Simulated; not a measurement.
# O6BiPbTeMg, a composed functional: a self-consistent calculation at fixed positions

Program: an electronic-structure code (development build), plane waves with its own PAW datasets. The cell is a crystal's, with a point defect. It was generated, and needn't be a real material.

## Input

Lengths are in Å, energies in eV and positions fractional. Keys for the starting density, mixing and convergence are left out.

```yaml
crystal:
  lattice:
    - [-0.117887, 3.892255, 3.820653]
    - [3.935006, -0.134597, 3.837363]
    - [3.914455, 3.888413, -0.114045]
  atoms:
    - { symbol: O, position: [0.750132, 0.284452, 0.251902] }
    - { symbol: O, position: [0.278813, 0.759675, 0.260992] }
    - { symbol: O, position: [0.282017, 0.748443, 0.726765] }
    - { symbol: O, position: [0.728671, 0.256701, 0.741635] }
    - { symbol: O, position: [0.256674, 0.269085, 0.737252] }
    - { symbol: O, position: [0.747096, 0.723926, 0.2504] }
    - { symbol: Bi, position: [0.247076, 0.242897, 0.265537] }
    - { symbol: Pb, position: [0.729038, 0.748475, 0.777665] }
    - { symbol: Te, position: [0.500739, 0.489051, 0.507561] }
    - { symbol: Mg, position: [0.012643, 0.000599, 0.993939] }
kpoints:
  mp_grid: { grid: [4, 4, 4], shift: [0.5, 0.5, 0.0] }
magnetization:
  spin_polarized: false
scf:
  occupations: { method: fermi_dirac, width: 0.0179 }
  lower_state_search: "off"
hamiltonian:
  pseudopotentials: { kind: paw }
  xc: { exchange: { pbe: 0.68, rpw86: 0.32 }, correlation: vwn5 }
basis:
  ecutwfc: 420
```

## Result

- Free energy: -37008.1662 eV per cell, -3700.8166 eV per atom (its zero depends on the PAW datasets)
- Energy extrapolated to zero smearing: -37008.1642 eV per cell
- Valence electrons: 91
- k-points at the start of the run: 32
- Spin: not polarised

Electrons near each atom are the smooth valence density's integral over a sphere (radii in Å: O 0.95, Bi 1.40, Pb 1.40, Te 1.40, Mg 1.40). The spheres may overlap, only waves up to 11 Å⁻¹ are summed, and the values aren't ionic charges.

| Atom | Electrons |
|---|---|
| O 1 | 5.85 |
| O 2 | 5.84 |
| O 3 | 5.82 |
| O 4 | 5.86 |
| O 5 | 5.89 |
| O 6 | 5.84 |
| Bi 7 | 12.60 |
| Pb 8 | 11.85 |
| Te 9 | 16.13 |
| Mg 10 | 9.53 |

Long-wave Fourier components of the smooth valence density, as its integral over the cell times exp(-iG·r), in electrons:

| h k l | d, Å | Re | Im |
|---|---|---|---|
| 0 1 0 | 4.616 | -5.99 | -1.39 |
| 1 0 0 | 4.589 | -7.99 | -1.16 |
| 0 0 1 | 4.587 | -4.99 | 0.00 |
| 1 1 1 | 4.411 | -8.31 | 0.39 |
| 0 1 1 | 3.981 | 10.2 | 2.94 |
| 1 0 1 | 3.954 | 10.2 | 0.51 |
| 1 1 0 | 3.884 | 9.78 | -4.77 |
| 1 -1 0 | 2.857 | 21.5 | -1.08 |
| 0 1 -1 | 2.819 | 20.9 | 2.05 |
| 1 0 -1 | 2.816 | 20.9 | 4.21 |
| 1 1 2 | 2.757 | 20.9 | -0.53 |
| 1 2 1 | 2.745 | 21.0 | 0.60 |
| 2 1 1 | 2.725 | 20.9 | -1.70 |
| 1 -1 -1 | 2.427 | 2.15 | -0.28 |

This state isn't known to be the ground state.
